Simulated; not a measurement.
# Pt4In2Sr4, PBE: a self-consistent calculation at fixed positions

Program: an electronic-structure code (development build), plane waves with its own PAW datasets. The cell is strained, with displaced atoms. It was generated, and needn't be a real material.

## Input

Lengths are in Å, energies in eV and positions fractional. Keys for the starting density, mixing and convergence are left out.

```yaml
crystal:
  lattice:
    - [5.076761, 3.005467, -0.170903]
    - [5.025847, -2.918191, -0.161501]
    - [2.12301, 0.02877, -7.909537]
  atoms:
    - { symbol: Pt, position: [0.259724, 0.985604, 0.009819] }
    - { symbol: Pt, position: [0.014493, 0.743964, 0.493818] }
    - { symbol: Pt, position: [0.657212, 0.066566, 0.005075] }
    - { symbol: Pt, position: [0.966169, 0.256484, 0.493555] }
    - { symbol: In, position: [0.050449, 0.904828, 0.756911] }
    - { symbol: In, position: [0.916419, 0.105339, 0.238254] }
    - { symbol: Sr, position: [0.49156, 0.283169, 0.632327] }
    - { symbol: Sr, position: [0.854188, 0.477649, 0.871139] }
    - { symbol: Sr, position: [0.581842, 0.740589, 0.338882] }
    - { symbol: Sr, position: [0.198171, 0.495988, 0.129029] }
kpoints:
  mp_grid: { grid: [4, 4, 3], shift: [0.5, 0.5, 0.0] }
magnetization:
  spin_polarized: false
scf:
  occupations: { method: fermi_dirac }
  lower_state_search: "off"
hamiltonian:
  pseudopotentials: { kind: paw }
  xc: pbe
basis:
  ecutwfc: 420
```

## Result

- Free energy: -75468.9343 eV per cell, -7546.8934 eV per atom (its zero depends on the PAW datasets)
- Energy extrapolated to zero smearing: -75468.8650 eV per cell
- Valence electrons: 138
- k-points at the start of the run: 24
- Spin: not polarised

Electrons near each atom are the smooth valence density's integral over a sphere (radii in Å: Pt 1.40, In 1.40, Sr 1.40). The spheres may overlap, only waves up to 11 Å⁻¹ are summed, and the values aren't ionic charges.

| Atom | Electrons |
|---|---|
| Pt 1 | 17.22 |
| Pt 2 | 17.07 |
| Pt 3 | 17.11 |
| Pt 4 | 17.15 |
| In 5 | 11.80 |
| In 6 | 12.02 |
| Sr 7 | 8.20 |
| Sr 8 | 8.19 |
| Sr 9 | 8.18 |
| Sr 10 | 8.21 |

Long-wave Fourier components of the smooth valence density, as its integral over the cell times exp(-iG·r), in electrons:

| h k l | d, Å | Re | Im |
|---|---|---|---|
| 0 0 1 | 7.835 | 2.88 | -3.82 |
| 1 0 0 | 5.087 | 32.8 | 3.43 |
| 0 1 0 | 5.016 | 27.9 | -6.35 |
| 1 1 0 | 4.835 | 13.5 | 2.60 |
| 1 1 1 | 4.783 | -13.1 | 0.94 |
| 1 0 1 | 4.605 | -22.0 | -4.66 |
| 0 1 1 | 4.542 | 20.8 | -6.19 |
| 1 0 -1 | 3.993 | -25.2 | -7.02 |
| 0 1 -1 | 3.965 | 21.2 | -2.95 |
| 0 0 2 | 3.918 | 30.9 | -1.54 |
| 1 1 -1 | 3.666 | -0.96 | -2.96 |
| 1 1 2 | 3.599 | 4.59 | -3.64 |
| 1 0 2 | 3.366 | -8.32 | 1.63 |
| 0 1 2 | 3.338 | -1.32 | -6.99 |

This state isn't known to be the ground state.
